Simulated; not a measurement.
# Ni3Se2Pb2, r2SCAN +U: a self-consistent calculation at fixed positions

Program: an electronic-structure code (development build), plane waves with its own PAW datasets. The cell matches entry 8104159 of the Crystallography Open Database, at 1.019 times its volume per atom.

## Input

Lengths are in Å, energies in eV and positions fractional. Keys for the starting density, mixing and convergence are left out.

```yaml
crystal:
  lattice:
    - [2.825885, 4.894571, 0.0]
    - [-2.825885, 4.894571, 0.0]
    - [0.0, -3.263047, 4.791733]
  atoms:
    - { symbol: Ni, position: [0.0, 0.0, 0.5], spin: 2.0 }
    - { symbol: Ni, position: [0.5, 0.0, 0.5], spin: 2.0 }
    - { symbol: Ni, position: [0.0, 0.5, 0.5], spin: 2.0 }
    - { symbol: Se, position: [0.2809, 0.2809, 0.8427], spin: 0.0 }
    - { symbol: Se, position: [0.7191, 0.7191, 0.1573], spin: 0.0 }
    - { symbol: Pb, position: [0.5, 0.5, 0.5], spin: 0.0 }
    - { symbol: Pb, position: [0.0, 0.0, 0.0], spin: 0.0 }
kpoints:
  mp_grid: { grid: [4, 4, 4], shift: [0.0, 0.0, 0.0] }
magnetization:
  spin_polarized: true
scf:
  occupations: { method: fermi_dirac }
hamiltonian:
  pseudopotentials: { kind: paw }
  xc: r2scan
  hubbard:
    projectors: all-electron-ortho-atomic
    sites:
      - { species: Ni, l: d, u_eff: 6.51 }
      - { species: Se, l: p, u_eff: 0.0 }
    v: [{ species: [Ni, Se], l: [d, p], v: 1.29, r_cut: 2.778 }]
basis:
  ecutwfc: 500
```

## Result

- Free energy: -52329.5823 eV per cell, -7475.6546 eV per atom (its zero depends on the PAW datasets)
- Energy extrapolated to zero smearing: -52329.5642 eV per cell
- Valence electrons: 114
- k-points at the start of the run: 13
- Spin: collinear
- Total spin moment of the cell: about 1.4 μB

Electrons near each atom are the smooth valence density's integral over a sphere (radii in Å: Ni 1.38, Se 1.40, Pb 1.40). The spheres may overlap, only waves up to 11 Å⁻¹ are summed, and the values aren't ionic charges. The spin moments are the program's own, from other spheres that don't overlap.

| Atom | Electrons | Spin moment, μB |
|---|---|---|
| Ni 1 | 17.69 | 0.75 |
| Ni 2 | 17.69 | 0.75 |
| Ni 3 | 17.69 | 0.75 |
| Se 4 | 15.24 | -0.13 |
| Se 5 | 15.24 | -0.13 |
| Pb 6 | 12.01 | -0.14 |
| Pb 7 | 11.89 | 0.01 |

Long-wave Fourier components of the smooth valence density, as its integral over the cell times exp(-iG·r), in electrons:

| h k l | d, Å | Re | Im |
|---|---|---|---|
| 0 0 1 | 4.792 | -33.1 | 0.00 |
| 1 1 -1 | 4.633 | 10.7 | 0.00 |
| 0 1 0 | 4.633 | 10.7 | 0.00 |
| 1 0 0 | 4.633 | 10.7 | 0.00 |
| 0 1 -1 | 4.046 | -19.7 | 0.00 |
| 1 0 -1 | 4.046 | -19.7 | 0.00 |
| 1 1 0 | 4.046 | -19.7 | 0.00 |
| 0 1 1 | 2.897 | 16.1 | 0.00 |
| 1 0 1 | 2.897 | 16.1 | 0.00 |
| 1 1 -2 | 2.897 | 16.1 | 0.00 |
| 1 2 -1 | 2.826 | 21.6 | 0.00 |
| 1 -1 0 | 2.826 | 21.6 | 0.00 |
| 2 1 -1 | 2.826 | 21.6 | 0.00 |
| 1 1 1 | 2.479 | -3.58 | 0.00 |

This state isn't known to be the ground state.
